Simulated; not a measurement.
# Pb2Ga4O8, r2SCAN: a self-consistent calculation at fixed positions

Program: an electronic-structure code (development build), plane waves with its own PAW datasets. The cell matches entry 2002297 of the Crystallography Open Database, at 0.989 times its volume per atom.

## Input

Lengths are in Å, energies in eV and positions fractional. Keys for the starting density, mixing and convergence are left out.

```yaml
crystal:
  lattice:
    - [2.846568, 0.0, 4.549144]
    - [0.0, 8.543419, 0.0]
    - [-2.520593, 0.0, 4.549144]
  atoms:
    - { symbol: Pb, position: [0.0599, 0.25, 0.9703] }
    - { symbol: Pb, position: [0.947, 0.7501, 0.027] }
    - { symbol: Ga, position: [0.3488, 0.0535, 0.3639] }
    - { symbol: Ga, position: [0.6585, 0.9486, 0.7095] }
    - { symbol: Ga, position: [0.6576, 0.5523, 0.7098] }
    - { symbol: Ga, position: [0.3478, 0.4476, 0.364] }
    - { symbol: O, position: [0.3684, 0.0607, 0.0031] }
    - { symbol: O, position: [0.3668, 0.4426, 0.9999] }
    - { symbol: O, position: [0.0042, 0.9985, 0.6711] }
    - { symbol: O, position: [0.001, 0.5028, 0.6714] }
    - { symbol: O, position: [0.6349, 0.8408, 0.3663] }
    - { symbol: O, position: [0.6399, 0.5608, 0.3643] }
    - { symbol: O, position: [0.6242, 0.7523, 0.8641] }
    - { symbol: O, position: [0.3868, 0.2494, 0.4838] }
kpoints:
  mp_grid: { grid: [4, 2, 4], shift: [0.5, 0.0, 0.0] }
magnetization:
  spin_polarized: false
scf:
  occupations: { method: fermi_dirac }
  lower_state_search: "off"
hamiltonian:
  pseudopotentials: { kind: paw }
  xc: r2scan
basis:
  ecutwfc: 500
```

## Result

- Free energy: -43553.1700 eV per cell, -3110.9407 eV per atom (its zero depends on the PAW datasets)
- Energy extrapolated to zero smearing: -43553.1700 eV per cell
- Valence electrons: 128
- k-points at the start of the run: 16
- Spin: not polarised

Electrons near each atom are the smooth valence density's integral over a sphere (radii in Å: Pb 1.40, Ga 1.40, O 0.95). The spheres may overlap, only waves up to 11 Å⁻¹ are summed, and the values aren't ionic charges.

| Atom | Electrons |
|---|---|
| Pb 1 | 11.87 |
| Pb 2 | 12.24 |
| Ga 3 | 12.92 |
| Ga 4 | 13.08 |
| Ga 5 | 13.41 |
| Ga 6 | 13.31 |
| O 7 | 5.76 |
| O 8 | 5.77 |
| O 9 | 5.77 |
| O 10 | 5.77 |
| O 11 | 5.70 |
| O 12 | 5.77 |
| O 13 | 5.81 |
| O 14 | 5.78 |

Long-wave Fourier components of the smooth valence density, as the integral over the cell of the density times exp(-iG·r), in electrons:

| h k l | d, Å | Re | Im |
|---|---|---|---|
| 0 1 0 | 8.543 | -2.32 | 3.04 |
| 1 0 0 | 4.695 | -16.2 | 0.33 |
| 0 0 1 | 4.550 | -2.42 | 9.66 |
| 1 0 1 | 4.549 | -2.41 | 9.71 |
| 0 2 0 | 4.272 | 22.6 | 0.87 |
| 1 1 0 | 4.114 | -31.0 | -2.30 |
| 1 -1 0 | 4.114 | 33.3 | -0.78 |
| 0 1 1 | 4.016 | -6.70 | 4.89 |
| 0 1 -1 | 4.016 | 9.34 | 1.83 |
| 1 1 1 | 4.015 | 7.30 | -2.38 |
| 1 -1 1 | 4.015 | -11.5 | 2.99 |
| 1 2 0 | 3.159 | -21.2 | -4.13 |
| 1 -2 0 | 3.159 | -19.2 | -2.82 |
| 0 2 1 | 3.114 | -24.6 | 6.33 |

This state isn't known to be the ground state.
